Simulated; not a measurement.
# Rh3SmB, PBE: a self-consistent calculation at fixed positions

Program: an electronic-structure code (development build), plane waves with its own PAW datasets. The cell is strained, with displaced atoms. It was generated, and needn't be a real material.

## Input

Lengths are in Å, energies in eV and positions fractional. Keys for the starting density, mixing and convergence are left out.

```yaml
crystal:
  lattice:
    - [4.246752, -0.014687, 0.025367]
    - [-0.014687, 4.222268, -0.018518]
    - [0.025367, -0.018518, 4.241345]
  atoms:
    - { symbol: Rh, position: [0.032029, 0.482075, 0.503711] }
    - { symbol: Rh, position: [0.410322, 0.959648, 0.541665] }
    - { symbol: Rh, position: [0.507775, 0.464678, 0.006589] }
    - { symbol: Sm, position: [0.969948, 0.9797, 0.970602] }
    - { symbol: B, position: [0.484476, 0.572053, 0.437388] }
kpoints:
  mp_grid: { grid: [4, 4, 4], shift: [0.5, 0.5, 0.0] }
magnetization:
  spin_polarized: true
scf:
  occupations: { method: fermi_dirac }
hamiltonian:
  pseudopotentials: { kind: paw }
  xc: pbe
basis:
  ecutwfc: 420
```

## Result

- Free energy: -27609.8774 eV per cell, -5521.9755 eV per atom (its zero depends on the PAW datasets)
- Energy extrapolated to zero smearing: -27609.7282 eV per cell
- Valence electrons: 70
- k-points at the start of the run: 32
- Spin: collinear
- Total spin moment of the cell: about 4.8 μB

Electrons near each atom are the smooth valence density's integral over a sphere (radii in Å: Rh 1.40, Sm 1.40, B 1.15). The spheres may overlap, only waves up to 11 Å⁻¹ are summed, and the values aren't ionic charges. The spin moments are the program's own, from other spheres that don't overlap.

| Atom | Electrons | Spin moment, μB |
|---|---|---|
| Rh 1 | 16.50 | -0.18 |
| Rh 2 | 16.78 | -0.13 |
| Rh 3 | 16.49 | -0.15 |
| Sm 4 | 13.93 | 5.20 |
| B 5 | 4.05 | 0.01 |

Long-wave Fourier components of the smooth valence density, as its integral over the cell times exp(-iG·r), in electrons:

| h k l | d, Å | Re | Im |
|---|---|---|---|
| 1 0 0 | 4.246 | -2.36 | -7.25 |
| 0 0 1 | 4.241 | -3.54 | 4.51 |
| 0 1 0 | 4.222 | -3.89 | 1.30 |
| 1 0 1 | 3.019 | -1.59 | 10.5 |
| 0 1 -1 | 3.005 | 0.50 | -8.33 |
| 1 -1 0 | 3.004 | -0.28 | -1.48 |
| 1 1 0 | 2.984 | 2.07 | -2.86 |
| 1 0 -1 | 2.983 | -4.01 | 9.41 |
| 0 1 1 | 2.979 | -1.00 | 1.68 |
| 1 -1 1 | 2.469 | 31.8 | -4.44 |
| 1 1 1 | 2.443 | 29.8 | 8.02 |
| 1 1 -1 | 2.438 | 27.4 | 10.6 |
| 1 -1 -1 | 2.435 | 30.0 | -0.80 |
| 2 0 0 | 2.123 | 22.9 | 5.17 |

This state isn't known to be the ground state. An open f shell has many self-consistent states, and a run often ends in a higher one.
